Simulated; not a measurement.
# Zn4Au2Cu2, PBE: a self-consistent calculation at fixed positions

Program: an electronic-structure code (development build), plane waves with its own PAW datasets. The cell matches entry 1510118 of the Crystallography Open Database, at 1.005 times its volume per atom.

## Input

Lengths are in Å, energies in eV and positions fractional. Keys for the starting density, mixing and convergence are left out.

```yaml
crystal:
  lattice:
    - [0.0, 3.0690091, 3.0690091]
    - [6.13801821, 0.0, 6.13801821]
    - [3.0690091, 3.0690091, 0.0]
  atoms:
    - { symbol: Zn, position: [0.25, 0.125, 0.25] }
    - { symbol: Zn, position: [0.25, 0.625, 0.25] }
    - { symbol: Zn, position: [0.75, 0.375, 0.75] }
    - { symbol: Zn, position: [0.75, 0.875, 0.75] }
    - { symbol: Au, position: [0.0, 0.0, 0.0] }
    - { symbol: Au, position: [0.0, 0.5, 0.0] }
    - { symbol: Cu, position: [0.5, 0.25, 0.5], spin: 1, spin_axis: [-0.74335, 0.43786, -0.50568] }
    - { symbol: Cu, position: [0.5, 0.75, 0.5], spin: 1, spin_axis: [0.82169, 0.5691, -0.03067] }
kpoints:
  mp_grid: { grid: [5, 3, 5], shift: [0.5, 0.0, 0.5] }
magnetization:
  noncollinear: true
  spin_orbit: false
scf:
  occupations: { method: cold, width: 0.0702 }
hamiltonian:
  pseudopotentials: { kind: paw }
  xc: pbe
basis:
  ecutwfc: 420
```

## Result

- Free energy: -52826.3102 eV per cell, -6603.2888 eV per atom (its zero depends on the PAW datasets)
- Energy extrapolated to zero smearing: -52826.3102 eV per cell
- Valence electrons: 124
- k-points at the start of the run: 24
- Spin: spinor wavefunctions, with every site's spin moment under 0.01 μB

Electrons near each atom are the smooth valence density's integral over a sphere (radii in Å: Zn 1.40, Au 1.40, Cu 1.40). The spheres may overlap, only waves up to 11 Å⁻¹ are summed, and the values aren't ionic charges.

| Atom | Electrons |
|---|---|
| Zn 1 | 11.38 |
| Zn 2 | 11.38 |
| Zn 3 | 11.38 |
| Zn 4 | 11.38 |
| Au 5 | 17.98 |
| Au 6 | 17.98 |
| Cu 7 | 18.54 |
| Cu 8 | 18.54 |

Long-wave Fourier components of the smooth valence density, as its integral over the cell times exp(-iG·r), in electrons:

| h k l | d, Å | Re | Im |
|---|---|---|---|
| 0 2 0 | 3.544 | -4.53 | 0.00 |
| 1 0 0 | 3.544 | -4.55 | 0.00 |
| 1 2 1 | 3.544 | -4.54 | 0.00 |
| 0 0 1 | 3.544 | -4.55 | 0.00 |
| 1 2 0 | 3.069 | 19.2 | 0.00 |
| 0 2 1 | 3.069 | 19.2 | 0.00 |
| 1 0 1 | 3.069 | 19.2 | 0.00 |
| 0 2 -1 | 2.170 | 67.2 | 0.00 |
| 1 4 1 | 2.170 | 67.2 | 0.00 |
| 1 -2 0 | 2.170 | 67.2 | 0.00 |
| 2 2 1 | 2.170 | 67.2 | 0.00 |
| 1 0 -1 | 2.170 | 67.2 | 0.00 |
| 1 2 2 | 2.170 | 67.2 | 0.00 |
| 1 4 0 | 1.851 | -9.15 | 0.00 |

This state isn't known to be the ground state.
